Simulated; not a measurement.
# S6Tl4Sn2, PBE with spin-orbit coupling: a self-consistent calculation at fixed positions

Program: an electronic-structure code (development build), plane waves with its own PAW datasets. The cell is strained, with displaced atoms. It was generated, and needn't be a real material.

## Input

Lengths are in Å, energies in eV and positions fractional. Keys for the starting density, mixing and convergence are left out.

```yaml
crystal:
  lattice:
    - [0.037517, 3.880455, -0.049006]
    - [11.353404, -1.827515, -0.357381]
    - [0.757533, 0.0992, -7.516233]
  atoms:
    - { symbol: S, position: [0.072426, 0.16068, 0.009063] }
    - { symbol: S, position: [0.902048, 0.819123, 0.023668] }
    - { symbol: Tl, position: [0.489116, 0.011663, 0.757348] }
    - { symbol: Tl, position: [0.526496, 0.000868, 0.261353] }
    - { symbol: Tl, position: [0.331978, 0.676139, 0.766708] }
    - { symbol: Tl, position: [0.664388, 0.31972, 0.183284] }
    - { symbol: Sn, position: [0.140017, 0.302112, 0.71669] }
    - { symbol: Sn, position: [0.767817, 0.712034, 0.312426] }
    - { symbol: S, position: [0.085791, 0.176676, 0.502561] }
    - { symbol: S, position: [0.873619, 0.818045, 0.533113] }
    - { symbol: S, position: [0.719469, 0.44838, 0.721617] }
    - { symbol: S, position: [0.285212, 0.568697, 0.285541] }
kpoints:
  mp_grid: { grid: [5, 2, 3], shift: [0.0, 0.5, 0.0] }
magnetization:
  noncollinear: true
  spin_orbit: true
scf:
  occupations: { method: fermi_dirac, width: 0.052 }
hamiltonian:
  pseudopotentials: { kind: paw_fr }
  xc: pbe
basis:
  ecutwfc: 420
```

## Result

- Free energy: -63387.9890 eV per cell, -5282.3324 eV per atom (its zero depends on the PAW datasets)
- Energy extrapolated to zero smearing: -63387.9888 eV per cell
- Valence electrons: 116
- k-points at the start of the run: 15
- Spin: spinor wavefunctions, with every site's spin moment under 0.01 μB

Electrons near each atom are the smooth valence density's integral over a sphere (radii in Å: S 1.32, Tl 1.40, Sn 1.40). The spheres may overlap, only waves up to 11 Å⁻¹ are summed, and the values aren't ionic charges.

| Atom | Electrons |
|---|---|
| S 1 | 5.21 |
| S 2 | 5.25 |
| Tl 3 | 11.15 |
| Tl 4 | 11.15 |
| Tl 5 | 11.17 |
| Tl 6 | 11.15 |
| Sn 7 | 12.28 |
| Sn 8 | 12.50 |
| S 9 | 5.30 |
| S 10 | 5.42 |
| S 11 | 5.20 |
| S 12 | 5.27 |

Long-wave Fourier components of the smooth valence density, as its integral over the cell times exp(-iG·r), in electrons:

| h k l | d, Å | Re | Im |
|---|---|---|---|
| 0 1 0 | 11.275 | 6.17 | 0.26 |
| 0 0 1 | 7.485 | -3.74 | 1.70 |
| 0 1 1 | 6.658 | 8.61 | -7.02 |
| 0 1 -1 | 5.885 | -5.24 | -2.90 |
| 0 2 0 | 5.638 | -15.9 | -1.93 |
| 0 2 1 | 4.823 | 0.33 | 3.49 |
| 0 2 -1 | 4.240 | 2.46 | 1.64 |
| 1 0 0 | 3.833 | -7.95 | 4.12 |
| 1 -1 0 | 3.812 | -0.86 | 5.85 |
| 0 3 0 | 3.759 | 30.2 | -4.39 |
| 0 0 2 | 3.743 | -38.2 | -2.43 |
| 0 1 2 | 3.703 | -10.3 | 1.59 |
| 0 3 1 | 3.554 | 0.05 | 2.53 |
| 1 0 1 | 3.478 | 20.9 | 4.42 |

This state isn't known to be the ground state.
